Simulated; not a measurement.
# Ag2O2Ni, a composed functional: a self-consistent calculation at fixed positions

Program: an electronic-structure code (development build), plane waves with its own PAW datasets. The cell matches entry 1528977 of the Crystallography Open Database, at 1.039 times its volume per atom.

## Input

Lengths are in Å, energies in eV and positions fractional. Keys for the starting density, mixing and convergence are left out.

```yaml
crystal:
  lattice:
    - [2.951898, 0.0, 0.0]
    - [-1.475949, 2.556421, 0.0]
    - [-1.475949, 0.85214, 8.132601]
  atoms:
    - { symbol: Ag, position: [0.2137, 0.7863, 0.6411] }
    - { symbol: Ag, position: [0.7863, 0.2137, 0.3589] }
    - { symbol: O, position: [0.3762, 0.6238, 0.1286] }
    - { symbol: O, position: [0.6238, 0.3762, 0.8714] }
    - { symbol: Ni, position: [0.0, 0.0, 0.0] }
kpoints:
  mp_grid: { grid: [7, 7, 3], shift: [0.5, 0.5, 0.0] }
magnetization:
  spin_polarized: false
scf:
  occupations: { method: fermi_dirac }
  lower_state_search: "off"
hamiltonian:
  pseudopotentials: { kind: paw }
  xc: { exchange: { rpbe: 0.87, b88: 0.13 }, correlation: pbe }
basis:
  ecutwfc: 420
```

## Result

- Free energy: -22180.1070 eV per cell, -4436.0214 eV per atom (its zero depends on the PAW datasets)
- Energy extrapolated to zero smearing: -22180.0539 eV per cell
- Valence electrons: 68
- k-points at the start of the run: 44
- Spin: not polarised

Electrons near each atom are the smooth valence density's integral over a sphere (radii in Å: Ag 1.40, O 0.95, Ni 1.38). The spheres may overlap, only waves up to 11 Å⁻¹ are summed, and the values aren't ionic charges.

| Atom | Electrons |
|---|---|
| Ag 1 | 18.00 |
| Ag 2 | 18.00 |
| O 3 | 5.58 |
| O 4 | 5.58 |
| Ni 5 | 18.12 |

Long-wave Fourier components of the smooth valence density, as its integral over the cell times exp(-iG·r), in electrons:

| h k l | d, Å | Re | Im |
|---|---|---|---|
| 0 0 1 | 8.133 | 2.56 | 0.00 |
| 0 0 2 | 4.066 | 8.75 | 0.00 |
| 0 0 3 | 2.711 | 27.2 | 0.00 |
| 0 1 0 | 2.542 | 11.8 | 0.00 |
| 1 -1 -1 | 2.542 | 11.8 | 0.00 |
| 1 0 0 | 2.542 | 11.8 | 0.00 |
| 0 1 1 | 2.502 | -7.11 | 0.00 |
| 1 -1 0 | 2.502 | -7.12 | 0.00 |
| 1 0 -1 | 2.502 | -7.11 | 0.00 |
| 0 1 -1 | 2.358 | 17.0 | 0.00 |
| 1 0 1 | 2.358 | 17.0 | 0.00 |
| 1 -1 -2 | 2.358 | 17.0 | 0.00 |
| 0 1 2 | 2.264 | 34.4 | 0.00 |
| 1 0 -2 | 2.264 | 34.4 | 0.00 |

This state isn't known to be the ground state.
